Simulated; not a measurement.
# Al8C8Mg4, PBE: a self-consistent calculation at fixed positions

Program: an electronic-structure code (development build), plane waves with its own PAW datasets. The cell is disordered. It was generated, and needn't be a real material.

## Input

Lengths are in Å, energies in eV and positions fractional. Keys for the starting density, mixing and convergence are left out.

```yaml
crystal:
  lattice:
    - [6.44223, 0.894124, -0.817706]
    - [-0.245485, 6.50076, -0.372377]
    - [-0.111736, -0.719082, 6.016746]
  atoms:
    - { symbol: Al, position: [0.896748, 0.391175, 0.521589] }
    - { symbol: Al, position: [0.448968, 0.599649, 0.652724] }
    - { symbol: Al, position: [0.184427, 0.926505, 0.677269] }
    - { symbol: Al, position: [0.485506, 0.891882, 0.472518] }
    - { symbol: Al, position: [0.812652, 0.729972, 0.768019] }
    - { symbol: Al, position: [0.293197, 0.192009, 0.324938] }
    - { symbol: Al, position: [0.583118, 0.238503, 0.640919] }
    - { symbol: Al, position: [0.690784, 0.484271, 0.979659] }
    - { symbol: C, position: [0.86325, 0.039413, 0.592961] }
    - { symbol: C, position: [0.512493, 0.950227, 0.868939] }
    - { symbol: C, position: [0.372773, 0.20589, 0.98906] }
    - { symbol: C, position: [0.55182, 0.509264, 0.289246] }
    - { symbol: C, position: [0.171154, 0.502603, 0.747811] }
    - { symbol: C, position: [0.781406, 0.067236, 0.88202] }
    - { symbol: C, position: [0.047535, 0.116306, 0.041057] }
    - { symbol: C, position: [0.032051, 0.85625, 0.126637] }
    - { symbol: Mg, position: [0.090659, 0.468738, 0.101078] }
    - { symbol: Mg, position: [0.676755, 0.121741, 0.233746] }
    - { symbol: Mg, position: [0.364161, 0.737969, 0.056657] }
    - { symbol: Mg, position: [0.828551, 0.733411, 0.34165] }
kpoints:
  mp_grid: { grid: [3, 3, 3], shift: [0.5, 0.5, 0.0] }
magnetization:
  spin_polarized: false
scf:
  occupations: { method: fermi_dirac, width: 0.095 }
  lower_state_search: "off"
hamiltonian:
  pseudopotentials: { kind: paw }
  xc: pbe
basis:
  ecutwfc: 420
```

## Result

- Free energy: -13976.6730 eV per cell, -698.8336 eV per atom (its zero depends on the PAW datasets)
- Energy extrapolated to zero smearing: -13976.5701 eV per cell
- Valence electrons: 96
- k-points at the start of the run: 14
- Spin: not polarised

Electrons near each atom are the smooth valence density's integral over a sphere (radii in Å: Al 1.40, C 1.06, Mg 1.40). The spheres may overlap, only waves up to 11 Å⁻¹ are summed, and the values aren't ionic charges.

| Atom | Electrons |
|---|---|
| Al 1 | 2.22 |
| Al 2 | 2.60 |
| Al 3 | 2.17 |
| Al 4 | 2.65 |
| Al 5 | 2.44 |
| Al 6 | 2.38 |
| Al 7 | 2.73 |
| Al 8 | 2.48 |
| C 9 | 3.63 |
| C 10 | 3.59 |
| C 11 | 3.41 |
| C 12 | 3.48 |
| C 13 | 3.43 |
| C 14 | 3.63 |
| C 15 | 3.49 |
| C 16 | 3.45 |
| Mg 17 | 9.24 |
| Mg 18 | 9.31 |
| Mg 19 | 9.38 |
| Mg 20 | 9.46 |

Long-wave Fourier components of the smooth valence density, as its integral over the cell times exp(-iG·r), in electrons:

| h k l | d, Å | Re | Im |
|---|---|---|---|
| 1 0 0 | 6.452 | 0.11 | 5.94 |
| 0 1 0 | 6.395 | 3.40 | 6.06 |
| 0 0 1 | 5.907 | 16.0 | -15.6 |
| 1 1 0 | 4.737 | -2.77 | 11.7 |
| 0 1 -1 | 4.734 | -3.80 | -3.37 |
| 1 0 -1 | 4.703 | -6.78 | -12.6 |
| 1 -1 0 | 4.369 | -7.42 | 10.9 |
| 1 1 -1 | 4.180 | -2.88 | -4.24 |
| 1 0 1 | 4.077 | 5.96 | -15.6 |
| 0 1 1 | 4.029 | 2.15 | 1.55 |
| 1 -1 1 | 3.535 | -14.5 | 9.40 |
| 1 -1 -1 | 3.491 | -7.72 | 8.69 |
| 1 1 1 | 3.348 | 6.80 | 0.01 |
| 2 0 0 | 3.226 | -1.83 | 0.92 |

This state isn't known to be the ground state.
